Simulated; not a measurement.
# In8Nd4, BLYP: a self-consistent calculation at fixed positions

Program: an electronic-structure code (development build), plane waves with its own PAW datasets. The cell is a known structure type with other elements put in, then strained and with its atoms displaced. It was generated, and needn't be a real material.

## Input

Lengths are in Å, energies in eV and positions fractional. Keys for the starting density, mixing and convergence are left out.

```yaml
crystal:
  lattice:
    - [3.426649, 5.385741, 0.124163]
    - [3.335934, -5.330403, -0.148868]
    - [0.037322, -0.251617, -9.754191]
  atoms:
    - { symbol: In, position: [0.987215, 0.99442, 0.997665] }
    - { symbol: In, position: [0.011384, 0.020599, 0.494332] }
    - { symbol: Nd, position: [0.335775, 0.65881, 0.931341] }
    - { symbol: Nd, position: [0.660201, 0.312536, 0.444451] }
    - { symbol: Nd, position: [0.640112, 0.330491, 0.065051] }
    - { symbol: Nd, position: [0.336559, 0.680336, 0.566266] }
    - { symbol: In, position: [0.325428, 0.137037, 0.758312] }
    - { symbol: In, position: [0.66806, 0.824182, 0.244469] }
    - { symbol: In, position: [0.169984, 0.352561, 0.252695] }
    - { symbol: In, position: [0.851919, 0.687969, 0.756873] }
    - { symbol: In, position: [0.847241, 0.161635, 0.7355] }
    - { symbol: In, position: [0.177039, 0.826578, 0.259755] }
kpoints:
  mp_grid: { grid: [3, 3, 2], shift: [0.5, 0.0, 0.0] }
magnetization:
  spin_polarized: false
scf:
  occupations: { method: fermi_dirac }
  lower_state_search: "off"
hamiltonian:
  pseudopotentials: { kind: paw }
  xc: blyp
basis:
  ecutwfc: 420
```

## Result

- Free energy: -74310.7074 eV per cell, -6192.5590 eV per atom (its zero depends on the PAW datasets)
- Energy extrapolated to zero smearing: -74309.5238 eV per cell
- Valence electrons: 160
- k-points at the start of the run: 10
- Spin: not polarised

Electrons near each atom are the smooth valence density's integral over a sphere (radii in Å: In 1.40, Nd 1.40). The spheres may overlap, only waves up to 11 Å⁻¹ are summed, and the values aren't ionic charges.

| Atom | Electrons |
|---|---|
| In 1 | 11.50 |
| In 2 | 11.53 |
| Nd 3 | 11.52 |
| Nd 4 | 11.51 |
| Nd 5 | 11.50 |
| Nd 6 | 11.51 |
| In 7 | 11.51 |
| In 8 | 11.48 |
| In 9 | 11.50 |
| In 10 | 11.51 |
| In 11 | 11.53 |
| In 12 | 11.50 |

Long-wave Fourier components of the smooth valence density, as its integral over the cell times exp(-iG·r), in electrons:

| h k l | d, Å | Re | Im |
|---|---|---|---|
| 0 0 1 | 9.744 | -0.83 | 0.77 |
| 1 0 0 | 5.761 | 10.3 | -2.90 |
| 0 1 0 | 5.673 | 13.9 | 1.66 |
| 1 -1 0 | 5.352 | 10.2 | 1.64 |
| 1 0 -1 | 5.005 | 1.92 | -1.97 |
| 0 1 1 | 4.977 | 0.93 | 6.50 |
| 1 0 1 | 4.915 | -5.64 | 3.67 |
| 0 0 2 | 4.872 | -13.2 | 1.35 |
| 0 1 -1 | 4.832 | -5.37 | -1.63 |
| 1 -1 -1 | 4.796 | -0.53 | -1.86 |
| 1 -1 1 | 4.593 | 9.38 | -1.19 |
| 0 1 2 | 3.760 | -3.92 | -4.37 |
| 1 0 -2 | 3.759 | -8.56 | 0.13 |
| 1 -1 -2 | 3.699 | -3.39 | -1.83 |

This state isn't known to be the ground state.
